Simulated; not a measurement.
# SeBi2O2, PBE: a self-consistent calculation at fixed positions

Program: an electronic-structure code (development build), plane waves with its own PAW datasets. The cell is a known structure type with other elements put in, then strained and with its atoms displaced. It was generated, and needn't be a real material.

## Input

Lengths are in Å, energies in eV and positions fractional. Keys for the starting density, mixing and convergence are left out.

```yaml
crystal:
  lattice:
    - [0.038368, 3.859081, 0.032279]
    - [3.836835, 0.038368, -0.095673]
    - [2.08775, 1.898067, -6.365394]
  atoms:
    - { symbol: Se, position: [0.976454, 0.990046, 0.010228] }
    - { symbol: Bi, position: [0.371785, 0.378168, 0.279339] }
    - { symbol: Bi, position: [0.61566, 0.605746, 0.703595] }
    - { symbol: O, position: [0.47498, 0.011385, 0.001945] }
    - { symbol: O, position: [0.018903, 0.534156, 0.982381] }
kpoints:
  mp_grid: { grid: [5, 5, 3], shift: [0.5, 0.0, 0.0] }
magnetization:
  spin_polarized: false
scf:
  occupations: { method: fermi_dirac }
  lower_state_search: "off"
hamiltonian:
  pseudopotentials: { kind: paw }
  xc: pbe
basis:
  ecutwfc: 420
```

## Result

- Free energy: -31391.0111 eV per cell, -6278.2022 eV per atom (its zero depends on the PAW datasets)
- Energy extrapolated to zero smearing: -31390.9765 eV per cell
- Valence electrons: 58
- k-points at the start of the run: 38
- Spin: not polarised

Electrons near each atom are the smooth valence density's integral over a sphere (radii in Å: Se 1.40, Bi 1.40, O 0.95). The spheres may overlap, only waves up to 11 Å⁻¹ are summed, and the values aren't ionic charges.

| Atom | Electrons |
|---|---|
| Se 1 | 15.86 |
| Bi 2 | 12.65 |
| Bi 3 | 12.62 |
| O 4 | 5.74 |
| O 5 | 5.74 |

Long-wave Fourier components of the smooth valence density, as the integral over the cell of the density times exp(-iG·r), in electrons:

| h k l | d, Å | Re | Im |
|---|---|---|---|
| 0 0 1 | 6.327 | 19.5 | -0.69 |
| 0 1 1 | 3.719 | 3.48 | -0.85 |
| 1 0 0 | 3.708 | -1.64 | -0.08 |
| 1 0 1 | 3.673 | 2.65 | -0.61 |
| 0 1 0 | 3.620 | -1.99 | 0.68 |
| 0 0 2 | 3.164 | 5.24 | -2.08 |
| 0 1 2 | 2.908 | 24.9 | 1.14 |
| 1 0 -1 | 2.872 | 22.7 | 0.32 |
| 1 0 2 | 2.823 | 24.1 | 2.10 |
| 0 1 -1 | 2.770 | 21.9 | 2.32 |
| 1 1 1 | 2.748 | 15.2 | 4.00 |
| 1 -1 0 | 2.692 | 15.7 | -0.56 |
| 1 1 2 | 2.541 | -4.85 | -0.38 |
| 1 -1 -1 | 2.519 | -1.76 | 0.83 |

This state isn't known to be the ground state.
